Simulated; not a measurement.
# NNiLi, a composed functional: a self-consistent calculation at fixed positions

Program: an electronic-structure code (development build), plane waves with its own PAW datasets. The cell is a crystal's, with a point defect. It was generated, and needn't be a real material.

## Input

Lengths are in Å, energies in eV and positions fractional. Keys for the starting density, mixing and convergence are left out.

```yaml
crystal:
  lattice:
    - [1.901481, 3.189005, -0.06555]
    - [-1.891514, 3.18325, -0.02453]
    - [-0.038641, -0.048991, 3.612027]
  atoms:
    - { symbol: "N", position: [0.742157, 0.599705, 0.007767] }
    - { symbol: Ni, position: [0.6617, 0.65818, 0.519028] }
    - { symbol: Li, position: [0.001111, 0.048579, 0.506073] }
kpoints:
  mp_grid: { grid: [6, 6, 5], shift: [0.0, 0.0, 0.5] }
magnetization:
  spin_polarized: true
scf:
  occupations: { method: fermi_dirac }
hamiltonian:
  pseudopotentials: { kind: paw }
  xc:
    exchange: { pbe: { weight: 1.0, kappa: 0.466, mu: 0.2652 } }
    correlation: { pbe: 1.0 }
basis:
  ecutwfc: 420
```

## Result

- Free energy: -6435.5416 eV per cell, -2145.1805 eV per atom (its zero depends on the PAW datasets)
- Energy extrapolated to zero smearing: -6435.5159 eV per cell
- Valence electrons: 26
- k-points at the start of the run: 92
- Spin: collinear, with every site's spin moment under 0.01 μB

Electrons near each atom are the smooth valence density's integral over a sphere (radii in Å: N 1.02, Ni 1.38, Li 1.40). The spheres may overlap, only waves up to 11 Å⁻¹ are summed, and the values aren't ionic charges.

| Atom | Electrons |
|---|---|
| N 1 | 4.66 |
| Ni 2 | 18.20 |
| Li 3 | 3.26 |

Long-wave Fourier components of the smooth valence density, as its integral over the cell times exp(-iG·r), in electrons:

| h k l | d, Å | Re | Im |
|---|---|---|---|
| 0 0 1 | 3.610 | -12.8 | 1.65 |
| 1 0 0 | 3.262 | -5.70 | 15.5 |
| 0 1 0 | 3.255 | -8.74 | 13.2 |
| 1 1 0 | 3.185 | -6.03 | -16.1 |
| 1 0 -1 | 2.461 | 5.63 | -6.90 |
| 0 1 1 | 2.423 | 1.72 | -8.60 |
| 1 1 -1 | 2.422 | 0.84 | 9.63 |
| 0 1 -1 | 2.412 | 3.95 | -7.34 |
| 1 0 1 | 2.382 | 3.33 | -8.18 |
| 1 1 1 | 2.356 | 3.25 | 8.55 |
| 1 -1 0 | 1.896 | 12.4 | -1.22 |
| 2 1 0 | 1.855 | 12.6 | -0.21 |
| 1 2 0 | 1.851 | 12.4 | 1.14 |
| 0 0 2 | 1.805 | 12.3 | -2.54 |

This state isn't known to be the ground state.
